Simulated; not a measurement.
# Hg4Pd4, PBEsol: a self-consistent calculation at fixed positions

Program: an electronic-structure code (development build), plane waves with its own PAW datasets. The cell matches entry 1537801 of the Crystallography Open Database, at 1.001 times its volume per atom.

## Input

Lengths are in Å, energies in eV and positions fractional. Keys for the starting density, mixing and convergence are left out.

```yaml
crystal:
  lattice:
    - [4.2863794, 4.2863794, 0.0]
    - [0.0, 4.2863794, 3.6931885]
    - [4.2863794, 0.0, 3.6931885]
  atoms:
    - { symbol: Hg, position: [0.0, 0.0, 0.0] }
    - { symbol: Hg, position: [0.5, 0.5, 0.5] }
    - { symbol: Pd, position: [0.0, 0.5, 0.0] }
    - { symbol: Pd, position: [0.5, 0.0, 0.5] }
    - { symbol: Pd, position: [0.0, 0.0, 0.5] }
    - { symbol: Pd, position: [0.5, 0.5, 0.0] }
    - { symbol: Hg, position: [0.0, 0.5, 0.5] }
    - { symbol: Hg, position: [0.5, 0.0, 0.0] }
kpoints:
  mp_grid: { grid: [4, 4, 4], shift: [0.0, 0.0, 0.0] }
magnetization:
  spin_polarized: false
scf:
  occupations: { method: tetrahedron }
hamiltonian:
  pseudopotentials: { kind: paw }
  xc: pbesol
basis:
  ecutwfc: 420
```

## Result

- Free energy: -82300.3979 eV per cell, -10287.5497 eV per atom (its zero depends on the PAW datasets)
- Valence electrons: 152
- k-points at the start of the run: 13
- Spin: not polarised

Electrons near each atom are the smooth valence density's integral over a sphere (radii in Å: Hg 1.40, Pd 1.40). The spheres may overlap, only waves up to 11 Å⁻¹ are summed, and the values aren't ionic charges.

| Atom | Electrons |
|---|---|
| Hg 1 | 18.73 |
| Hg 2 | 18.73 |
| Pd 3 | 17.27 |
| Pd 4 | 17.27 |
| Pd 5 | 17.27 |
| Pd 6 | 17.27 |
| Hg 7 | 18.73 |
| Hg 8 | 18.73 |

Long-wave Fourier components of the smooth valence density, as its integral over the cell times exp(-iG·r), in electrons:

| h k l | d, Å | Re | Im |
|---|---|---|---|
| 0 1 1 | 3.693 | 4.19 | 0.00 |
| 0 1 -1 | 3.031 | 3.37 | 0.00 |
| 2 1 1 | 3.031 | 3.37 | 0.00 |
| 0 0 2 | 2.343 | 75.2 | 0.00 |
| 0 2 0 | 2.343 | 75.2 | 0.00 |
| 2 0 0 | 2.343 | 75.2 | 0.00 |
| 2 2 2 | 2.343 | 75.2 | 0.00 |
| 2 2 0 | 2.143 | 67.1 | 0.00 |
| 2 0 2 | 2.143 | 67.1 | 0.00 |
| 2 1 -1 | 1.854 | 1.01 | 0.00 |
| 2 3 1 | 1.854 | 1.01 | 0.00 |
| 2 1 3 | 1.854 | 1.01 | 0.00 |
| 2 -1 1 | 1.854 | 1.01 | 0.00 |
| 0 2 2 | 1.847 | 53.1 | 0.00 |

This state isn't known to be the ground state.
